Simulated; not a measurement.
# F6VHf, r2SCAN: a self-consistent calculation at fixed positions

Program: an electronic-structure code (development build), plane waves with its own PAW datasets. The cell is strained, with displaced atoms. It was generated, and needn't be a real material.

## Input

Lengths are in Å, energies in eV and positions fractional. Keys for the starting density, mixing and convergence are left out.

```yaml
crystal:
  lattice:
    - [-0.002481, 3.931388, 3.927747]
    - [3.930256, 0.001844, 3.923422]
    - [3.930718, 3.927526, 0.001381]
  atoms:
    - { symbol: F, position: [0.253171, 0.287552, 0.732789] }
    - { symbol: F, position: [0.781363, 0.749918, 0.228107] }
    - { symbol: F, position: [0.774549, 0.24113, 0.239061] }
    - { symbol: F, position: [0.250826, 0.761484, 0.750717] }
    - { symbol: F, position: [0.220948, 0.749362, 0.281146] }
    - { symbol: F, position: [0.744566, 0.24986, 0.742732] }
    - { symbol: V, position: [0.505438, 0.554951, 0.476175] }
    - { symbol: Hf, position: [0.011173, 0.004589, 0.993425] }
kpoints:
  mp_grid: { grid: [4, 4, 4], shift: [0.5, 0.0, 0.5] }
magnetization:
  spin_polarized: false
scf:
  occupations: { method: fermi_dirac }
  lower_state_search: "off"
hamiltonian:
  pseudopotentials: { kind: paw }
  xc: r2scan
basis:
  ecutwfc: 500
```

## Result

- Free energy: -23517.1709 eV per cell, -2939.6464 eV per atom (its zero depends on the PAW datasets)
- Energy extrapolated to zero smearing: -23517.0029 eV per cell
- Valence electrons: 81
- k-points at the start of the run: 32
- Spin: not polarised

Electrons near each atom are the smooth valence density's integral over a sphere (radii in Å: F 0.96, V 1.40, Hf 1.40). The spheres may overlap, only waves up to 11 Å⁻¹ are summed, and the values aren't ionic charges.

| Atom | Electrons |
|---|---|
| F 1 | 6.78 |
| F 2 | 6.88 |
| F 3 | 6.83 |
| F 4 | 6.87 |
| F 5 | 6.84 |
| F 6 | 6.79 |
| V 7 | 12.88 |
| Hf 8 | 24.90 |

Long-wave Fourier components of the smooth valence density, as its integral over the cell times exp(-iG·r), in electrons:

| h k l | d, Å | Re | Im |
|---|---|---|---|
| 1 0 0 | 4.540 | 13.7 | -1.22 |
| 1 1 1 | 4.536 | 10.2 | 1.09 |
| 0 0 1 | 4.534 | 9.95 | -0.46 |
| 0 1 0 | 4.534 | 10.6 | 2.93 |
| 0 1 1 | 3.932 | 41.5 | -2.76 |
| 1 0 1 | 3.929 | 41.7 | -0.27 |
| 1 1 0 | 3.925 | 41.2 | -2.49 |
| 1 -1 0 | 2.780 | 13.5 | 1.50 |
| 1 0 -1 | 2.779 | 13.7 | 2.18 |
| 2 1 1 | 2.779 | 13.7 | -4.92 |
| 1 1 2 | 2.778 | 13.9 | -0.05 |
| 1 2 1 | 2.777 | 12.9 | -2.39 |
| 0 1 -1 | 2.775 | 13.3 | -3.67 |
| 1 -1 -1 | 2.372 | 9.84 | -2.06 |

This state isn't known to be the ground state.
